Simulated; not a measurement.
# Ce4Pb2Ni10, PBE: a self-consistent calculation at fixed positions

Program: an electronic-structure code (development build), plane waves with its own PAW datasets. The cell is a known structure type with other elements put in, then strained and with its atoms displaced. It was generated, and needn't be a real material.

## Input

Lengths are in Å, energies in eV and positions fractional. Keys for the starting density, mixing and convergence are left out.

```yaml
crystal:
  lattice:
    - [4.379772, 0.008213, -0.000966]
    - [2.174647, -8.066712, 0.018213]
    - [0.001959, 0.020445, -8.853748]
  atoms:
    - { symbol: Ce, position: [0.752223, 0.377161, 0.752291] }
    - { symbol: Ce, position: [0.247034, 0.564558, 0.245868] }
    - { symbol: Ce, position: [0.071781, 0.973106, 0.989361] }
    - { symbol: Ce, position: [0.041688, 0.978391, 0.496455] }
    - { symbol: Pb, position: [0.445563, 0.112237, 0.743363] }
    - { symbol: Pb, position: [0.574607, 0.902053, 0.259017] }
    - { symbol: Ni, position: [0.247743, 0.613536, 0.86491] }
    - { symbol: Ni, position: [0.834715, 0.344376, 0.383771] }
    - { symbol: Ni, position: [0.80614, 0.393168, 0.093945] }
    - { symbol: Ni, position: [0.213564, 0.605763, 0.596658] }
    - { symbol: Ni, position: [0.322113, 0.338531, 0.993408] }
    - { symbol: Ni, position: [0.617758, 0.67264, 0.513229] }
    - { symbol: Ni, position: [0.605565, 0.68606, 0.024342] }
    - { symbol: Ni, position: [0.366562, 0.321277, 0.487125] }
    - { symbol: Ni, position: [0.61078, 0.776372, 0.758082] }
    - { symbol: Ni, position: [0.355342, 0.250068, 0.267963] }
kpoints:
  mp_grid: { grid: [4, 3, 2], shift: [0.0, 0.5, 0.5] }
magnetization:
  spin_polarized: false
scf:
  occupations: { method: fermi_dirac }
  lower_state_search: "off"
hamiltonian:
  pseudopotentials: { kind: paw }
  xc: pbe
basis:
  ecutwfc: 420
```

## Result

- Free energy: -108512.7082 eV per cell, -6782.0443 eV per atom (its zero depends on the PAW datasets)
- Energy extrapolated to zero smearing: -108512.1754 eV per cell
- Valence electrons: 256
- k-points at the start of the run: 12
- Spin: not polarised

Electrons near each atom are the smooth valence density's integral over a sphere (radii in Å: Ce 1.40, Pb 1.40, Ni 1.38). The spheres may overlap, only waves up to 11 Å⁻¹ are summed, and the values aren't ionic charges.

| Atom | Electrons |
|---|---|
| Ce 1 | 9.38 |
| Ce 2 | 9.42 |
| Ce 3 | 9.26 |
| Ce 4 | 9.30 |
| Pb 5 | 12.31 |
| Pb 6 | 12.24 |
| Ni 7 | 17.61 |
| Ni 8 | 17.61 |
| Ni 9 | 17.60 |
| Ni 10 | 17.72 |
| Ni 11 | 17.62 |
| Ni 12 | 17.67 |
| Ni 13 | 17.64 |
| Ni 14 | 17.98 |
| Ni 15 | 17.50 |
| Ni 16 | 17.91 |

Long-wave Fourier components of the smooth valence density, as its integral over the cell times exp(-iG·r), in electrons:

| h k l | d, Å | Re | Im |
|---|---|---|---|
| 0 0 1 | 8.854 | -3.33 | 0.37 |
| 0 1 0 | 8.071 | -54.8 | -3.31 |
| 0 1 -1 | 5.978 | 34.4 | 3.23 |
| 0 1 1 | 5.951 | -40.2 | 6.18 |
| 0 0 2 | 4.427 | 21.3 | 5.03 |
| 1 0 0 | 4.231 | -50.2 | -14.3 |
| 1 1 0 | 4.223 | -15.6 | -5.28 |
| 0 2 0 | 4.035 | -39.2 | 11.7 |
| 0 1 -2 | 3.889 | -42.2 | -3.65 |
| 0 1 2 | 3.874 | -15.8 | 7.26 |
| 1 0 1 | 3.820 | 9.17 | -5.77 |
| 1 0 -1 | 3.815 | -10.0 | 8.43 |
| 1 1 -1 | 3.813 | 8.25 | -16.3 |
| 1 1 1 | 3.810 | -9.38 | -1.33 |

This state isn't known to be the ground state.
